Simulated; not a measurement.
# P2Pd2Sr, PBE with spin-orbit coupling: a self-consistent calculation at fixed positions

Program: an electronic-structure code (development build), plane waves with its own PAW datasets. The cell matches entry 1538576 of the Crystallography Open Database, at 1.041 times its volume per atom.

## Input

Lengths are in Å, energies in eV and positions fractional. Keys for the starting density, mixing and convergence are left out.

```yaml
crystal:
  lattice:
    - [0.0, 4.298608, 0.0]
    - [4.298608, 0.0, 0.0]
    - [2.149304, 2.149304, -4.92551]
  atoms:
    - { symbol: P, position: [0.386, 0.386, 0.228] }
    - { symbol: P, position: [0.614, 0.614, 0.772] }
    - { symbol: Pd, position: [0.75, 0.25, 0.5], spin: 1, spin_axis: [0.37135, 0.37135, -0.851] }
    - { symbol: Pd, position: [0.25, 0.75, 0.5], spin: 1, spin_axis: [0.37135, 0.37135, -0.851] }
    - { symbol: Sr, position: [0.0, 0.0, 0.0] }
kpoints:
  mp_grid: { grid: [5, 5, 4], shift: [0.0, 0.0, 0.0] }
magnetization:
  noncollinear: true
  spin_orbit: true
scf:
  occupations: { method: fermi_dirac, width: 0.018 }
hamiltonian:
  pseudopotentials: { kind: paw_fr }
  xc: pbe
basis:
  ecutwfc: 420
```

## Result

- Free energy: -19010.1947 eV per cell, -3802.0389 eV per atom (its zero depends on the PAW datasets)
- Energy extrapolated to zero smearing: -19010.1931 eV per cell
- Valence electrons: 56
- k-points at the start of the run: 33
- Spin: spinor wavefunctions, with every site's spin moment under 0.01 μB

Electrons near each atom are the smooth valence density's integral over a sphere (radii in Å: P 1.39, Pd 1.40, Sr 1.40). The spheres may overlap, only waves up to 11 Å⁻¹ are summed, and the values aren't ionic charges.

| Atom | Electrons |
|---|---|
| P 1 | 4.72 |
| P 2 | 4.72 |
| Pd 3 | 17.38 |
| Pd 4 | 17.38 |
| Sr 5 | 8.10 |

Long-wave Fourier components of the smooth valence density, as its integral over the cell times exp(-iG·r), in electrons:

| h k l | d, Å | Re | Im |
|---|---|---|---|
| 0 0 1 | 4.926 | -22.2 | 0.00 |
| 0 1 0 | 3.940 | 1.93 | 0.00 |
| 0 1 1 | 3.940 | 1.93 | 0.00 |
| 1 0 0 | 3.940 | 1.93 | 0.00 |
| 1 0 1 | 3.940 | 1.93 | 0.00 |
| 1 1 1 | 3.040 | -15.3 | 0.00 |
| 1 -1 0 | 3.040 | -15.3 | 0.00 |
| 0 1 2 | 2.609 | 5.11 | 0.00 |
| 0 1 -1 | 2.609 | 5.11 | 0.00 |
| 1 0 2 | 2.609 | 5.11 | 0.00 |
| 1 0 -1 | 2.609 | 5.11 | 0.00 |
| 1 1 0 | 2.587 | 24.5 | 0.00 |
| 1 1 2 | 2.587 | 24.5 | 0.00 |
| 1 -1 1 | 2.587 | 24.5 | 0.00 |

This state isn't known to be the ground state.
